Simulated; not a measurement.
# Ce2Si4Ru4, a composed functional: a self-consistent calculation at fixed positions

Program: an electronic-structure code (development build), plane waves with its own PAW datasets. The cell is a known structure type with other elements put in, then strained and with its atoms displaced. It was generated, and needn't be a real material.

## Input

Lengths are in Å, energies in eV and positions fractional. Keys for the starting density, mixing and convergence are left out.

```yaml
crystal:
  lattice:
    - [-3.540317, 5.014116, 0.12795]
    - [3.352018, 0.006795, 5.423557]
    - [3.162379, 4.743468, 0.128817]
  atoms:
    - { symbol: Ce, position: [0.231573, 0.445426, 0.266242] }
    - { symbol: Si, position: [0.566189, 0.487077, 0.581746] }
    - { symbol: Si, position: [0.92952, 0.496286, 0.92603] }
    - { symbol: Si, position: [0.319665, 0.968169, 0.29251] }
    - { symbol: Si, position: [0.716503, 0.986805, 0.668522] }
    - { symbol: Ce, position: [0.986612, 0.00751, 0.037991] }
    - { symbol: Ru, position: [0.903803, 0.775676, 0.599284] }
    - { symbol: Ru, position: [0.611743, 0.235901, 0.856922] }
    - { symbol: Ru, position: [0.41354, 0.741312, 0.619801] }
    - { symbol: Ru, position: [0.628065, 0.275881, 0.400536] }
kpoints:
  mp_grid: { grid: [4, 4, 4], shift: [0.0, 0.5, 0.5] }
magnetization:
  spin_polarized: false
scf:
  occupations: { method: fermi_dirac }
  lower_state_search: standard
hamiltonian:
  pseudopotentials: { kind: paw }
  xc: { exchange: r2scan, correlation: pbe }
basis:
  ecutwfc: 500
```

## Result

- Free energy: -39297.3225 eV per cell, -3929.7323 eV per atom (its zero depends on the PAW datasets)
- Energy extrapolated to zero smearing: -39297.1141 eV per cell
- Valence electrons: 104
- k-points at the start of the run: 32
- Spin: not polarised

Electrons near each atom are the smooth valence density's integral over a sphere (radii in Å: Ce 1.40, Si 1.40, Ru 1.40). The spheres may overlap, only waves up to 11 Å⁻¹ are summed, and the values aren't ionic charges.

| Atom | Electrons |
|---|---|
| Ce 1 | 9.25 |
| Si 2 | 5.62 |
| Si 3 | 3.98 |
| Si 4 | 4.27 |
| Si 5 | 4.75 |
| Ce 6 | 9.30 |
| Ru 7 | 15.95 |
| Ru 8 | 15.98 |
| Ru 9 | 15.69 |
| Ru 10 | 15.85 |

Long-wave Fourier components of the smooth valence density, as its integral over the cell times exp(-iG·r), in electrons:

| h k l | d, Å | Re | Im |
|---|---|---|---|
| 0 1 0 | 5.418 | 0.88 | -2.86 |
| 1 0 0 | 5.122 | -12.4 | 13.8 |
| 1 -1 0 | 5.004 | -6.36 | -10.6 |
| 1 0 1 | 4.862 | -1.07 | -8.86 |
| 0 1 1 | 4.834 | -8.33 | -11.9 |
| 0 0 1 | 4.715 | -17.5 | 11.4 |
| 1 1 1 | 3.717 | -0.85 | 0.69 |
| 1 -1 1 | 3.528 | 3.69 | -1.71 |
| 1 -1 -1 | 3.344 | -1.35 | 4.48 |
| 1 1 0 | 3.094 | 17.6 | 18.1 |
| 0 2 1 | 3.032 | 24.5 | -24.3 |
| 1 -2 0 | 3.017 | 19.2 | -17.3 |
| 0 1 -1 | 2.945 | 16.2 | -17.2 |
| 2 0 1 | 2.938 | -8.47 | 0.82 |

This state isn't known to be the ground state.
